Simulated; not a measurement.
# AuCrS2, a composed functional: a self-consistent calculation at fixed positions

Program: an electronic-structure code (development build), plane waves with its own PAW datasets. The cell is strained, with displaced atoms. It was generated, and needn't be a real material.

## Input

Lengths are in Å, energies in eV and positions fractional. Keys for the starting density, mixing and convergence are left out.

```yaml
crystal:
  lattice:
    - [1.692092, 2.92496, 0.002851]
    - [-1.690544, 2.924066, 0.002147]
    - [-1.689613, 0.980316, 6.945683]
  atoms:
    - { symbol: Au, position: [0.75013, 0.335309, 0.50836] }
    - { symbol: Cr, position: [0.339798, 0.349399, 0.991994], spin: 3.0 }
    - { symbol: S, position: [0.948481, 0.134274, 0.80945] }
    - { symbol: S, position: [0.729997, 0.55757, 0.199748] }
kpoints:
  mp_grid: { grid: [6, 6, 3], shift: [0, 0, 0] }
magnetization:
  spin_polarized: true
scf:
  occupations: { method: fermi_dirac }
hamiltonian:
  pseudopotentials: { kind: paw }
  xc:
    exchange: hjs_pbesol
    correlation: pbesol
    exx: { coeff: 0.308, omega: 0.281 }
basis:
  ecutwfc: 420
```

## Result

- Free energy: -18199.5809 eV per cell, -4549.8952 eV per atom (its zero depends on the PAW datasets)
- Energy extrapolated to zero smearing: -18199.5809 eV per cell
- Valence electrons: 45
- k-points at the start of the run: 56
- Spin: collinear
- Total spin moment of the cell: about 3.0 μB

Electrons near each atom are the smooth valence density's integral over a sphere (radii in Å: Au 1.40, Cr 1.40, S 1.32). The spheres may overlap, only waves up to 11 Å⁻¹ are summed, and the values aren't ionic charges. The spin moments are the program's own, from other spheres that don't overlap.

| Atom | Electrons | Spin moment, μB |
|---|---|---|
| Au 1 | 18.23 | -0.01 |
| Cr 2 | 13.55 | 2.76 |
| S 3 | 5.88 | -0.06 |
| S 4 | 5.70 | -0.06 |

Long-wave Fourier components of the smooth valence density, as its integral over the cell times exp(-iG·r), in electrons:

| h k l | d, Å | Re | Im |
|---|---|---|---|
| 0 0 1 | 6.945 | -0.96 | 1.42 |
| 0 0 2 | 3.473 | 18.2 | -0.09 |
| 1 0 0 | 2.901 | -2.82 | 6.86 |
| 0 1 1 | 2.899 | 3.77 | 5.07 |
| 1 1 0 | 2.895 | 7.90 | -0.95 |
| 1 0 -1 | 2.819 | -5.38 | -19.7 |
| 0 1 0 | 2.818 | -11.5 | -17.6 |
| 1 1 1 | 2.817 | -13.4 | 15.5 |
| 1 0 1 | 2.554 | -2.85 | -14.5 |
| 0 1 2 | 2.553 | -8.24 | -12.7 |
| 1 1 -1 | 2.548 | -10.1 | 9.62 |
| 1 1 2 | 2.396 | 2.65 | 4.38 |
| 0 1 -1 | 2.395 | -2.34 | -0.59 |
| 1 0 -2 | 2.395 | -7.35 | 0.22 |

This state isn't known to be the ground state.
